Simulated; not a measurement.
# F12I2Au2, a composed functional: a self-consistent calculation at fixed positions

Program: an electronic-structure code (development build), plane waves with its own PAW datasets. The cell is a known structure type with other elements put in, then strained and with its atoms displaced. It was generated, and needn't be a real material.

## Input

Lengths are in Å, energies in eV and positions fractional. Keys for the starting density, mixing and convergence are left out.

```yaml
crystal:
  lattice:
    - [5.431925, 0.003341, -0.004619]
    - [0.003597, 5.872991, -0.000793]
    - [-1.739585, -0.002232, 8.594962]
  atoms:
    - { symbol: F, position: [0.354026, 0.040502, 0.285427] }
    - { symbol: F, position: [0.614014, 0.559451, 0.696087] }
    - { symbol: F, position: [0.820263, 0.885743, 0.446398] }
    - { symbol: F, position: [0.20566, 0.415667, 0.562679] }
    - { symbol: F, position: [0.702305, 0.491188, 0.364221] }
    - { symbol: F, position: [0.265813, 0.95609, 0.641581] }
    - { symbol: F, position: [0.316139, 0.027749, 0.962076] }
    - { symbol: F, position: [0.690889, 0.537812, 0.042882] }
    - { symbol: F, position: [0.174365, 0.416296, 0.903873] }
    - { symbol: F, position: [0.842466, 0.934526, 0.091372] }
    - { symbol: I, position: [0.465612, 0.245154, 0.663786] }
    - { symbol: I, position: [0.56746, 0.757487, 0.351239] }
    - { symbol: Au, position: [0.26619, 0.255649, 0.094416] }
    - { symbol: Au, position: [0.726943, 0.751412, 0.904387] }
    - { symbol: F, position: [0.230105, 0.556732, 0.219924] }
    - { symbol: F, position: [0.763219, 0.049585, 0.757523] }
kpoints:
  mp_grid: { grid: [4, 3, 2], shift: [0.5, 0.0, 0.0] }
magnetization:
  spin_polarized: false
scf:
  occupations: { method: fermi_dirac }
  lower_state_search: "off"
hamiltonian:
  pseudopotentials: { kind: paw }
  xc: { exchange: pbe, correlation: pbe }
basis:
  ecutwfc: 420
```

## Result

- Free energy: -51005.9995 eV per cell, -3187.8750 eV per atom (its zero depends on the PAW datasets)
- Energy extrapolated to zero smearing: -51005.9421 eV per cell
- Valence electrons: 156
- k-points at the start of the run: 12
- Spin: not polarised

Electrons near each atom are the smooth valence density's integral over a sphere (radii in Å: F 0.96, I 1.40, Au 1.40). The spheres may overlap, only waves up to 11 Å⁻¹ are summed, and the values aren't ionic charges.

| Atom | Electrons |
|---|---|
| F 1 | 6.73 |
| F 2 | 6.72 |
| F 3 | 6.94 |
| F 4 | 6.78 |
| F 5 | 6.86 |
| F 6 | 6.66 |
| F 7 | 6.72 |
| F 8 | 6.76 |
| F 9 | 6.67 |
| F 10 | 6.64 |
| I 11 | 15.58 |
| I 12 | 16.65 |
| Au 13 | 18.15 |
| Au 14 | 18.10 |
| F 15 | 6.65 |
| F 16 | 6.70 |

Long-wave Fourier components of the smooth valence density, as its integral over the cell times exp(-iG·r), in electrons:

| h k l | d, Å | Re | Im |
|---|---|---|---|
| 0 0 1 | 8.594 | 12.9 | 1.33 |
| 0 1 0 | 5.873 | 0.50 | 3.21 |
| 1 0 0 | 5.323 | -33.7 | 0.67 |
| 1 0 -1 | 4.992 | 20.4 | -0.57 |
| 0 1 -1 | 4.849 | -9.87 | -6.40 |
| 0 1 1 | 4.848 | 10.3 | 0.22 |
| 0 0 2 | 4.297 | 1.54 | -2.71 |
| 1 0 1 | 4.169 | 2.51 | -4.82 |
| 1 1 0 | 3.946 | -43.5 | -0.08 |
| 1 -1 0 | 3.942 | 46.8 | -0.43 |
| 1 1 -1 | 3.806 | -6.73 | -4.02 |
| 1 -1 -1 | 3.801 | 7.18 | 1.07 |
| 1 0 -2 | 3.726 | 48.0 | 1.86 |
| 0 1 -2 | 3.468 | 36.1 | 2.07 |

This state isn't known to be the ground state.
